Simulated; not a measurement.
# Fe2O2Cl2, PBE +U: a self-consistent calculation at fixed positions

Program: an electronic-structure code (development build), plane waves with its own PAW datasets. The cell is strained, with displaced atoms. It was generated, and needn't be a real material.

## Input

Lengths are in Å, energies in eV and positions fractional. Keys for the starting density, mixing and convergence are left out.

```yaml
crystal:
  lattice:
    - [3.705632, -0.023287, 0.047913]
    - [-0.049369, 7.993157, 0.070716]
    - [0.042163, 0.029354, 3.276104]
  atoms:
    - { symbol: Fe, position: [0.010981, 0.048491, 0.50004], spin: 4.0 }
    - { symbol: Fe, position: [0.547215, 0.890433, 0.01232], spin: -4.0 }
    - { symbol: O, position: [0.997317, 0.90462, 0.965961], spin: 0.0 }
    - { symbol: O, position: [0.516228, 0.061265, 0.520735], spin: 0.0 }
    - { symbol: Cl, position: [0.027736, 0.29481, 0.006536], spin: 0.0 }
    - { symbol: Cl, position: [0.475183, 0.682835, 0.495541], spin: 0.0 }
kpoints:
  mp_grid: { grid: [5, 3, 6], shift: [0.5, 0.0, 0.5] }
magnetization:
  spin_polarized: true
scf:
  occupations: { method: fermi_dirac }
hamiltonian:
  pseudopotentials: { kind: paw }
  xc: pbe
  hubbard:
    projectors: all-electron-ortho-atomic
    sites: [{ species: Fe, l: d, u_eff: 6.5 }]
basis:
  ecutwfc: 420
```

## Result

- Free energy: -12248.4226 eV per cell, -2041.4038 eV per atom (its zero depends on the PAW datasets)
- Energy extrapolated to zero smearing: -12248.4002 eV per cell
- Valence electrons: 58
- k-points at the start of the run: 45
- Spin: collinear
- Total spin moment of the cell: about -1.8 μB

Electrons near each atom are the smooth valence density's integral over a sphere (radii in Å: Fe 1.40, O 0.95, Cl 1.28). The spheres may overlap, only waves up to 11 Å⁻¹ are summed, and the values aren't ionic charges. The spin moments are the program's own, from other spheres that don't overlap.

| Atom | Electrons | Spin moment, μB |
|---|---|---|
| Fe 1 | 16.31 | 2.93 |
| Fe 2 | 16.34 | -3.48 |
| O 3 | 5.91 | -0.19 |
| O 4 | 5.77 | -0.21 |
| Cl 5 | 6.09 | -0.28 |
| Cl 6 | 6.27 | -0.19 |

Long-wave Fourier components of the smooth valence density, as its integral over the cell times exp(-iG·r), in electrons:

| h k l | d, Å | Re | Im |
|---|---|---|---|
| 0 1 0 | 7.992 | 31.5 | 5.74 |
| 0 2 0 | 3.996 | 11.2 | 5.34 |
| 1 0 0 | 3.704 | 0.64 | 1.93 |
| 1 -1 0 | 3.377 | 5.17 | 16.5 |
| 1 1 0 | 3.345 | 0.33 | -10.7 |
| 0 0 1 | 3.275 | -0.22 | 0.43 |
| 0 1 1 | 3.050 | -2.01 | 8.69 |
| 0 1 -1 | 3.011 | -2.37 | 7.18 |
| 1 -2 0 | 2.734 | 8.24 | 6.64 |
| 1 2 0 | 2.700 | 1.57 | -4.44 |
| 0 3 0 | 2.664 | 7.05 | 2.15 |
| 0 2 1 | 2.556 | -7.94 | 26.1 |
| 0 2 -1 | 2.511 | -8.50 | 24.4 |
| 1 0 1 | 2.486 | -6.77 | 4.27 |

This state isn't known to be the ground state.
